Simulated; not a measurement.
# Ce4Rh4Sb4, LDA: a self-consistent calculation at fixed positions

Program: an electronic-structure code (development build), plane waves with its own PAW datasets. The cell is disordered. It was generated, and needn't be a real material.

## Input

Lengths are in Å, energies in eV and positions fractional. Keys for the starting density, mixing and convergence are left out.

```yaml
crystal:
  lattice:
    - [5.644345, 0.868958, -0.776198]
    - [1.184469, 7.429848, -0.47882]
    - [0.993687, -1.590643, 6.752128]
  atoms:
    - { symbol: Ce, position: [0.846564, 0.064572, 0.380191] }
    - { symbol: Ce, position: [0.320811, 0.201691, 0.620977] }
    - { symbol: Ce, position: [0.384037, 0.796252, 0.156191] }
    - { symbol: Ce, position: [0.631589, 0.738575, 0.573917] }
    - { symbol: Rh, position: [0.233983, 0.621102, 0.767849] }
    - { symbol: Rh, position: [0.987715, 0.183588, 0.90457] }
    - { symbol: Rh, position: [0.919967, 0.647197, 0.183831] }
    - { symbol: Rh, position: [0.842315, 0.879677, 0.952315] }
    - { symbol: Sb, position: [0.689469, 0.48269, 0.832092] }
    - { symbol: Sb, position: [0.280306, 0.530838, 0.392367] }
    - { symbol: Sb, position: [0.188831, 0.219694, 0.225886] }
    - { symbol: Sb, position: [0.693164, 0.403216, 0.20202] }
kpoints:
  mp_grid: { grid: [4, 3, 3], shift: [0.5, 0.5, 0.0] }
magnetization:
  spin_polarized: false
scf:
  occupations: { method: fermi_dirac }
  lower_state_search: "off"
hamiltonian:
  pseudopotentials: { kind: paw }
  xc: lda
basis:
  ecutwfc: 420
```

## Result

- Free energy: -76047.7258 eV per cell, -6337.3105 eV per atom (its zero depends on the PAW datasets)
- Energy extrapolated to zero smearing: -76047.3414 eV per cell
- Valence electrons: 176
- k-points at the start of the run: 18
- Spin: not polarised

Electrons near each atom are the smooth valence density's integral over a sphere (radii in Å: Ce 1.40, Rh 1.40, Sb 1.40). The spheres may overlap, only waves up to 11 Å⁻¹ are summed, and the values aren't ionic charges.

| Atom | Electrons |
|---|---|
| Ce 1 | 9.49 |
| Ce 2 | 9.51 |
| Ce 3 | 9.55 |
| Ce 4 | 9.50 |
| Rh 5 | 16.36 |
| Rh 6 | 16.41 |
| Rh 7 | 16.43 |
| Rh 8 | 16.16 |
| Sb 9 | 13.39 |
| Sb 10 | 13.63 |
| Sb 11 | 13.58 |
| Sb 12 | 13.63 |

Long-wave Fourier components of the smooth valence density, as its integral over the cell times exp(-iG·r), in electrons:

| h k l | d, Å | Re | Im |
|---|---|---|---|
| 0 1 0 | 6.902 | -23.6 | 5.96 |
| 0 0 1 | 6.749 | 20.2 | -11.7 |
| 0 1 -1 | 5.641 | 9.85 | 1.21 |
| 1 0 0 | 5.467 | 19.2 | 5.21 |
| 1 1 0 | 5.149 | 6.77 | -2.40 |
| 1 1 -1 | 4.406 | 7.63 | -23.1 |
| 1 0 1 | 4.382 | 24.3 | 16.1 |
| 0 1 1 | 4.285 | 0.93 | 5.11 |
| 1 0 -1 | 4.125 | 21.0 | 25.6 |
| 1 1 1 | 3.839 | 4.95 | 0.02 |
| 1 -1 0 | 3.748 | 21.0 | 11.9 |
| 1 -1 1 | 3.574 | -7.18 | -8.27 |
| 0 2 -1 | 3.474 | -13.2 | 8.80 |
| 0 2 0 | 3.451 | -8.14 | -21.5 |

This state isn't known to be the ground state.
